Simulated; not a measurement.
# Pb2Mg3Cd, a composed functional: a self-consistent calculation at fixed positions

Program: an electronic-structure code (development build), plane waves with its own PAW datasets. The cell is a crystal's, with a point defect. It was generated, and needn't be a real material.

## Input

Lengths are in Å, energies in eV and positions fractional. Keys for the starting density, mixing and convergence are left out.

```yaml
crystal:
  lattice:
    - [-6.89397, 3.426118, 3.485633]
    - [3.479622, -0.013048, 3.563956]
    - [3.481487, 3.510035, -0.014913]
  atoms:
    - { symbol: Pb, position: [0.011652, 0.966891, 0.066343] }
    - { symbol: Pb, position: [0.552719, 0.503493, 0.525468] }
    - { symbol: Mg, position: [0.154987, 0.404436, 0.367756] }
    - { symbol: Cd, position: [0.604693, 0.882499, 0.98722] }
    - { symbol: Mg, position: [0.387815, 0.094201, 0.122246] }
    - { symbol: Mg, position: [0.892356, 0.653214, 0.662761] }
kpoints:
  mp_grid: { grid: [3, 4, 4], shift: [0.5, 0.0, 0.5] }
magnetization:
  spin_polarized: false
scf:
  occupations: { method: fermi_dirac, width: 0.0119 }
  lower_state_search: "off"
hamiltonian:
  pseudopotentials: { kind: paw }
  xc: { exchange: { rpbe: 0.81, b88: 0.19 }, correlation: vwn5 }
basis:
  ecutwfc: 420
```

## Result

- Free energy: -38185.5567 eV per cell, -6364.2595 eV per atom (its zero depends on the PAW datasets)
- Energy extrapolated to zero smearing: -38185.5565 eV per cell
- Valence electrons: 78
- k-points at the start of the run: 24
- Spin: not polarised

Electrons near each atom are the smooth valence density's integral over a sphere (radii in Å: Pb 1.40, Mg 1.40, Cd 1.40). The spheres may overlap, only waves up to 11 Å⁻¹ are summed, and the values aren't ionic charges.

| Atom | Electrons |
|---|---|
| Pb 1 | 12.23 |
| Pb 2 | 12.34 |
| Mg 3 | 8.78 |
| Cd 4 | 18.88 |
| Mg 5 | 8.82 |
| Mg 6 | 8.87 |

Long-wave Fourier components of the smooth valence density, as its integral over the cell times exp(-iG·r), in electrons:

| h k l | d, Å | Re | Im |
|---|---|---|---|
| 1 0 0 | 7.986 | -8.70 | 6.72 |
| 0 1 0 | 4.290 | 7.19 | 10.8 |
| 0 0 1 | 4.243 | 11.5 | -5.86 |
| 1 -1 -1 | 4.205 | -10.7 | 10.0 |
| 1 0 -1 | 4.067 | 9.29 | 4.23 |
| 1 -1 0 | 4.064 | 14.5 | 2.24 |
| 0 1 1 | 4.045 | 29.5 | 0.58 |
| 2 0 0 | 3.993 | 21.3 | -14.4 |
| 1 1 0 | 3.548 | -19.6 | 0.96 |
| 1 0 1 | 3.492 | -19.0 | 3.90 |
| 2 -1 -1 | 3.463 | -13.1 | -12.9 |
| 2 0 -1 | 3.216 | 11.1 | -4.33 |
| 1 1 1 | 3.210 | -10.6 | 0.04 |
| 2 -1 0 | 3.192 | 2.49 | -5.13 |

This state isn't known to be the ground state.
